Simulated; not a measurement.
# CdWF6, LDA with spin-orbit coupling: a self-consistent calculation at fixed positions

Program: an electronic-structure code (development build), plane waves with its own PAW datasets. The cell is a known structure type with other elements put in, at an estimated volume. It was generated, and needn't be a real material.

## Input

Lengths are in Å, energies in eV and positions fractional. Keys for the starting density, mixing and convergence are left out.

```yaml
crystal:
  lattice:
    - [2.57591839, 4.46162082, 0.0]
    - [-2.57591839, 4.46162082, 0.0]
    - [0.0, -2.97441421, 4.70247423]
  atoms:
    - { symbol: Cd, position: [0.5, 0.5, 0.5] }
    - { symbol: W, position: [0.0, 0.0, 0.0], spin: 1, spin_axis: [0.0, -0.53456, 0.84513] }
    - { symbol: F, position: [0.22, 0.63, 0.775] }
    - { symbol: F, position: [0.925, 0.22, 0.775] }
    - { symbol: F, position: [0.63, 0.925, 0.775] }
    - { symbol: F, position: [0.78, 0.37, 0.225] }
    - { symbol: F, position: [0.075, 0.78, 0.225] }
    - { symbol: F, position: [0.37, 0.075, 0.225] }
kpoints:
  mp_grid: { grid: [4, 4, 4], shift: [0.0, 0.0, 0.0] }
magnetization:
  noncollinear: true
  spin_orbit: true
scf:
  occupations: { method: fermi_dirac, width: 0.0114 }
hamiltonian:
  pseudopotentials: { kind: paw_fr }
  xc: lda
basis:
  ecutwfc: 420
```

## Result

- Free energy: -23036.7331 eV per cell, -2879.5916 eV per atom (its zero depends on the PAW datasets)
- Energy extrapolated to zero smearing: -23036.7328 eV per cell
- Valence electrons: 76
- k-points at the start of the run: 36
- Spin: spinor wavefunctions
- Total spin moment of the cell: about (0.0, 0.0, 1.4) μB

Electrons near each atom are the smooth valence density's integral over a sphere (radii in Å: Cd 1.40, W 1.40, F 0.96). The spheres may overlap, only waves up to 11 Å⁻¹ are summed, and the values aren't ionic charges. The spin moments are the program's own, under a smooth weight round each atom that overlaps its neighbours', so an atom can show some of a neighbour's spin and they needn't add up to the total.

| Atom | Electrons | Spin moment (x, y, z), μB |
|---|---|---|
| Cd 1 | 18.69 | 0.00, 0.00, 0.04 |
| W 2 | 14.18 | 0.00, 0.00, 0.78 |
| F 3 | 6.78 | -0.02, 0.00, 0.13 |
| F 4 | 6.78 | 0.01, -0.02, 0.13 |
| F 5 | 6.78 | 0.01, 0.02, 0.13 |
| F 6 | 6.78 | -0.02, 0.00, 0.13 |
| F 7 | 6.78 | 0.01, -0.02, 0.13 |
| F 8 | 6.78 | 0.01, 0.02, 0.13 |

Long-wave Fourier components of the smooth valence density, as its integral over the cell times exp(-iG·r), in electrons:

| h k l | d, Å | Re | Im |
|---|---|---|---|
| 0 0 1 | 4.702 | -0.40 | 0.00 |
| 0 1 0 | 4.254 | -1.48 | 0.00 |
| 1 0 0 | 4.254 | -1.48 | 0.00 |
| 1 1 -1 | 4.254 | -1.48 | 0.00 |
| 0 1 -1 | 3.771 | 27.1 | 0.00 |
| 1 0 -1 | 3.771 | 27.1 | 0.00 |
| 1 1 0 | 3.771 | 27.1 | 0.00 |
| 1 1 -2 | 2.767 | 17.9 | 0.00 |
| 0 1 1 | 2.767 | 17.9 | 0.00 |
| 1 0 1 | 2.767 | 17.9 | 0.00 |
| 1 -1 0 | 2.576 | 4.23 | 0.00 |
| 1 2 -1 | 2.576 | 4.23 | 0.00 |
| 2 1 -1 | 2.576 | 4.23 | 0.00 |
| 0 1 -2 | 2.385 | -8.78 | 0.00 |

This state isn't known to be the ground state.
